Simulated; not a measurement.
# Co5O5, a composed functional: a self-consistent calculation at fixed positions

Program: an electronic-structure code (development build), plane waves with its own PAW datasets. The cell is a slab in vacuum. It was generated, and needn't be a real material.

## Input

Lengths are in Å, energies in eV and positions fractional. Keys for the starting density, mixing and convergence are left out.

```yaml
crystal:
  lattice:
    - [2.920154, 0.0, 0.0]
    - [1.389145, -2.55545, 0.0]
    - [0.0, 0.0, 27.88193282]
  atoms:
    - { symbol: Co, position: [0.100387, 0.059376, 0.30485692], spin: 3.0 }
    - { symbol: Co, position: [0.456128, 0.3229, 0.39426677], spin: -3.0 }
    - { symbol: Co, position: [0.726276, 0.689038, 0.48101303], spin: 3.0 }
    - { symbol: Co, position: [0.136133, 0.045704, 0.56826991], spin: -3.0 }
    - { symbol: Co, position: [0.468216, 0.330092, 0.64654371], spin: 3.0 }
    - { symbol: O, position: [0.802888, 0.692238, 0.34724907] }
    - { symbol: O, position: [0.107604, 0.011368, 0.44859714] }
    - { symbol: O, position: [0.572761, 0.267337, 0.52256591] }
    - { symbol: O, position: [0.795554, 0.678924, 0.61261948] }
    - { symbol: O, position: [0.127409, 0.92736, 0.69514309] }
kpoints:
  mp_grid: { grid: [7, 7, 1], shift: [0.5, 0.5, 0.0] }
magnetization:
  spin_polarized: true
scf:
  occupations: { method: fermi_dirac }
hamiltonian:
  pseudopotentials: { kind: paw }
  xc: { exchange: r2scan, correlation: pbe }
efield:
  axis: 3
  dipole_correction: true
basis:
  ecutwfc: 500
```

## Result

- Free energy: -28490.7660 eV per cell, -2849.0766 eV per atom (its zero depends on the PAW datasets)
- Energy extrapolated to zero smearing: -28490.7139 eV per cell
- Valence electrons: 115
- k-points at the start of the run: 25
- Spin: collinear
- Total spin moment of the cell: about 3.7 μB

Electrons near each atom are the smooth valence density's integral over a sphere (radii in Å: Co 1.39, O 0.95). The spheres may overlap, only waves up to 11 Å⁻¹ are summed, and the values aren't ionic charges. The spin moments are the program's own, from other spheres that don't overlap.

| Atom | Electrons | Spin moment, μB |
|---|---|---|
| Co 1 | 16.30 | 2.23 |
| Co 2 | 16.29 | -2.40 |
| Co 3 | 17.59 | 2.33 |
| Co 4 | 16.75 | -2.35 |
| Co 5 | 16.97 | 2.61 |
| O 6 | 5.76 | -0.02 |
| O 7 | 5.84 | 0.06 |
| O 8 | 5.85 | -0.01 |
| O 9 | 5.88 | 0.05 |
| O 10 | 5.40 | 0.96 |

Long-wave Fourier components of the smooth valence density, as its integral over the cell times exp(-iG·r), in electrons:

| h k l | d, Å | Re | Im |
|---|---|---|---|
| 0 0 1 | 27.882 | -83.0 | -4.29 |
| 0 0 2 | 13.941 | 18.5 | -0.03 |
| 0 0 3 | 9.294 | 21.0 | 7.44 |
| 0 0 4 | 6.971 | -14.9 | -5.84 |
| 0 0 5 | 5.576 | -7.63 | -5.16 |
| 0 0 6 | 4.647 | 12.9 | 12.1 |
| 0 0 7 | 3.983 | -1.07 | -5.73 |
| 0 0 8 | 3.485 | -5.37 | -5.51 |
| 0 0 9 | 3.098 | -2.20 | 4.54 |
| 0 0 10 | 2.788 | 9.68 | 13.1 |
| 1 0 0 | 2.566 | -2.52 | -5.32 |
| 0 1 0 | 2.555 | 10.6 | -12.3 |
| 1 0 1 | 2.555 | 5.93 | -7.46 |
| 1 0 -1 | 2.555 | 4.59 | 5.84 |

A later search on this cell and these settings reached a state 6.5 meV per atom lower, so the state above isn't the ground state.
